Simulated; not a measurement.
# Pd8Ca4, r2SCAN: a self-consistent calculation at fixed positions

Program: an electronic-structure code (development build), plane waves with its own PAW datasets. The cell is a crystal's, with a point defect. It was generated, and needn't be a real material.

## Input

Lengths are in Å, energies in eV and positions fractional. Keys for the starting density, mixing and convergence are left out.

```yaml
crystal:
  lattice:
    - [-1.979434, 1.996654, 4.697612]
    - [6.049227, 1.958749, 4.76153]
    - [1.94153, 5.975398, -4.707636]
  atoms:
    - { symbol: Pd, position: [0.999393, 0.131643, 0.618542] }
    - { symbol: Pd, position: [0.509602, 0.623314, 0.634399] }
    - { symbol: Pd, position: [0.510725, 0.116029, 0.121907] }
    - { symbol: Pd, position: [0.001154, 0.621616, 0.128042] }
    - { symbol: Pd, position: [0.98766, 0.373991, 0.873385] }
    - { symbol: Ca, position: [0.513073, 0.870141, 0.877658] }
    - { symbol: Pd, position: [0.501697, 0.37614, 0.3789] }
    - { symbol: Pd, position: [0.98807, 0.882455, 0.371173] }
    - { symbol: Ca, position: [0.98461, 0.998704, 0.994033] }
    - { symbol: Ca, position: [0.508198, 0.493967, 0.998529] }
    - { symbol: Pd, position: [0.498678, 0.002361, 0.493589] }
    - { symbol: Ca, position: [0.0107, 0.49487, 0.503821] }
kpoints:
  mp_grid: { grid: [4, 3, 3], shift: [0.0, 0.0, 0.5] }
magnetization:
  spin_polarized: false
scf:
  occupations: { method: fermi_dirac }
  lower_state_search: "off"
hamiltonian:
  pseudopotentials: { kind: paw }
  xc: r2scan
basis:
  ecutwfc: 500
```

## Result

- Free energy: -63173.4095 eV per cell, -5264.4508 eV per atom (its zero depends on the PAW datasets)
- Energy extrapolated to zero smearing: -63173.3199 eV per cell
- Valence electrons: 184
- k-points at the start of the run: 19
- Spin: not polarised

Electrons near each atom are the smooth valence density's integral over a sphere (radii in Å: Pd 1.40, Ca 1.40). The spheres may overlap, only waves up to 11 Å⁻¹ are summed, and the values aren't ionic charges.

| Atom | Electrons |
|---|---|
| Pd 1 | 17.15 |
| Pd 2 | 17.21 |
| Pd 3 | 17.21 |
| Pd 4 | 17.24 |
| Pd 5 | 17.20 |
| Ca 6 | 8.59 |
| Pd 7 | 17.15 |
| Pd 8 | 17.11 |
| Ca 9 | 8.42 |
| Ca 10 | 8.41 |
| Pd 11 | 16.97 |
| Ca 12 | 8.36 |

Long-wave Fourier components of the smooth valence density, as the integral over the cell of the density times exp(-iG·r), in electrons:

| h k l | d, Å | Re | Im |
|---|---|---|---|
| 0 1 0 | 7.429 | 2.46 | -6.99 |
| 0 0 1 | 7.349 | -13.4 | -5.43 |
| 0 1 1 | 5.630 | -7.04 | -8.15 |
| 1 1 0 | 4.931 | -2.87 | 5.00 |
| 1 0 -1 | 4.912 | 12.4 | -2.33 |
| 0 1 -1 | 4.896 | -15.3 | 4.79 |
| 1 0 0 | 4.840 | -0.11 | 5.52 |
| 1 1 -1 | 4.716 | -75.4 | -0.39 |
| 0 2 0 | 3.715 | 35.0 | -6.35 |
| 0 0 2 | 3.675 | 32.0 | -5.57 |
| 1 -1 -1 | 3.672 | 28.7 | -7.97 |
| 1 1 1 | 3.668 | 34.9 | 7.94 |
| 1 2 0 | 3.632 | -9.22 | 7.60 |
| 1 0 -2 | 3.598 | -5.99 | -5.28 |

This state isn't known to be the ground state.
